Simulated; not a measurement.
# Zn2SrBe2, HSE06: a self-consistent calculation at fixed positions

Program: an electronic-structure code (development build), plane waves with its own PAW datasets. The cell is a known structure type with other elements put in, at an estimated volume. It was generated, and needn't be a real material.

## Input

Lengths are in Å, energies in eV and positions fractional. Keys for the starting density, mixing and convergence are left out.

```yaml
crystal:
  lattice:
    - [1.982724, 3.434175, 0.0]
    - [-1.982724, 3.434175, 0.0]
    - [0.0, 0.0, 6.799421]
  atoms:
    - { symbol: Zn, position: [0.3333, 0.3334, 0.6311] }
    - { symbol: Zn, position: [0.6667, 0.6666, 0.3689] }
    - { symbol: Sr, position: [0.0, 0.0, 0.0] }
    - { symbol: Be, position: [0.3333, 0.3334, 0.2688] }
    - { symbol: Be, position: [0.6667, 0.6666, 0.7312] }
kpoints:
  mp_grid: { grid: [3, 3, 2], shift: [0, 0, 0] }
magnetization:
  spin_polarized: false
scf:
  occupations: { method: fermi_dirac }
hamiltonian:
  pseudopotentials: { kind: paw }
  xc: hse06
basis:
  ecutwfc: 420
```

## Result

The hybrid ran on the mesh above. Its free energy and density were then corrected to a 5×5×3 mesh, by adding the change that a PBE run showed between the two meshes.

- Free energy: -10367.8974 eV per cell, -2073.5795 eV per atom (its zero depends on the PAW datasets)
- Valence electrons: 38
- k-points at the start of the run: 8
- Spin: not polarised

Electrons near each atom are the smooth valence density's integral over a sphere (radii in Å: Zn 1.40, Sr 1.40, Be 1.31). The spheres may overlap, only waves up to 11 Å⁻¹ are summed, and the values aren't ionic charges.

| Atom | Electrons |
|---|---|
| Zn 1 | 11.23 |
| Zn 2 | 11.23 |
| Sr 3 | 8.11 |
| Be 4 | 1.76 |
| Be 5 | 1.76 |

Long-wave Fourier components of the smooth valence density, as its integral over the cell times exp(-iG·r), in electrons:

| h k l | d, Å | Re | Im |
|---|---|---|---|
| 0 0 1 | 6.799 | -7.11 | 0.00 |
| 0 1 0 | 3.434 | -4.45 | 0.00 |
| 1 0 0 | 3.434 | -4.43 | 0.00 |
| 1 1 0 | 3.434 | -4.43 | 0.00 |
| 0 0 2 | 3.400 | 2.41 | 0.00 |
| 0 1 1 | 3.065 | 20.4 | 0.00 |
| 0 1 -1 | 3.065 | 0.65 | 0.00 |
| 1 0 1 | 3.065 | 20.4 | 0.00 |
| 1 0 -1 | 3.065 | 0.64 | 0.00 |
| 1 1 1 | 3.065 | 0.64 | 0.00 |
| 1 1 -1 | 3.065 | 20.4 | 0.00 |
| 0 1 2 | 2.416 | -8.36 | 0.00 |
| 0 1 -2 | 2.416 | 16.9 | 0.00 |
| 1 0 2 | 2.416 | -8.37 | 0.00 |

This state isn't known to be the ground state.
